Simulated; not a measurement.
# Nb2Si2Ce, PBE: a self-consistent calculation at fixed positions

Program: an electronic-structure code (development build), plane waves with its own PAW datasets. The cell is a known structure type with other elements put in, then strained and with its atoms displaced. It was generated, and needn't be a real material.

## Input

Lengths are in Å, energies in eV and positions fractional. Keys for the starting density, mixing and convergence are left out.

```yaml
crystal:
  lattice:
    - [4.126887, 0.001368, 0.01571]
    - [0.001368, 4.084468, 0.007069]
    - [0.02131, 0.009589, 5.640257]
  atoms:
    - { symbol: Nb, position: [0.000206, 0.508558, 0.466402] }
    - { symbol: Nb, position: [0.492802, 0.0427, 0.472571] }
    - { symbol: Si, position: [0.479237, 0.51438, 0.254501] }
    - { symbol: Si, position: [0.538398, 0.520253, 0.789235] }
    - { symbol: Ce, position: [0.042993, 0.947322, 0.026758] }
kpoints:
  mp_grid: { grid: [4, 5, 3], shift: [0.0, 0.5, 0.0] }
magnetization:
  spin_polarized: false
scf:
  occupations: { method: gaussian, width: 0.0416 }
  lower_state_search: "off"
hamiltonian:
  pseudopotentials: { kind: paw }
  xc: pbe
basis:
  ecutwfc: 420
```

## Result

- Free energy: -16952.2516 eV per cell, -3390.4503 eV per atom (its zero depends on the PAW datasets)
- Energy extrapolated to zero smearing: -16952.2501 eV per cell
- Valence electrons: 46
- k-points at the start of the run: 31
- Spin: not polarised

Electrons near each atom are the smooth valence density's integral over a sphere (radii in Å: Nb 1.40, Si 1.40, Ce 1.40). The spheres may overlap, only waves up to 11 Å⁻¹ are summed, and the values aren't ionic charges.

| Atom | Electrons |
|---|---|
| Nb 1 | 11.69 |
| Nb 2 | 11.68 |
| Si 3 | 4.23 |
| Si 4 | 3.46 |
| Ce 5 | 9.39 |

Long-wave Fourier components of the smooth valence density, as its integral over the cell times exp(-iG·r), in electrons:

| h k l | d, Å | Re | Im |
|---|---|---|---|
| 0 0 1 | 5.640 | -11.5 | -5.71 |
| 1 0 0 | 4.127 | 2.66 | -2.11 |
| 0 1 0 | 4.084 | 2.12 | 0.82 |
| 1 0 1 | 3.343 | 4.00 | -2.06 |
| 1 0 -1 | 3.318 | 5.69 | 0.09 |
| 0 1 1 | 3.313 | 4.86 | 2.97 |
| 0 1 -1 | 3.303 | 4.89 | 3.83 |
| 1 1 0 | 2.904 | -6.74 | 1.81 |
| 1 -1 0 | 2.902 | -7.32 | -4.70 |
| 0 0 2 | 2.820 | 13.6 | 4.00 |
| 1 1 1 | 2.590 | 14.9 | 0.08 |
| 1 -1 1 | 2.583 | 13.1 | 1.81 |
| 1 -1 -1 | 2.578 | 14.0 | -1.47 |
| 1 1 -1 | 2.574 | 13.6 | -2.89 |

This state isn't known to be the ground state.
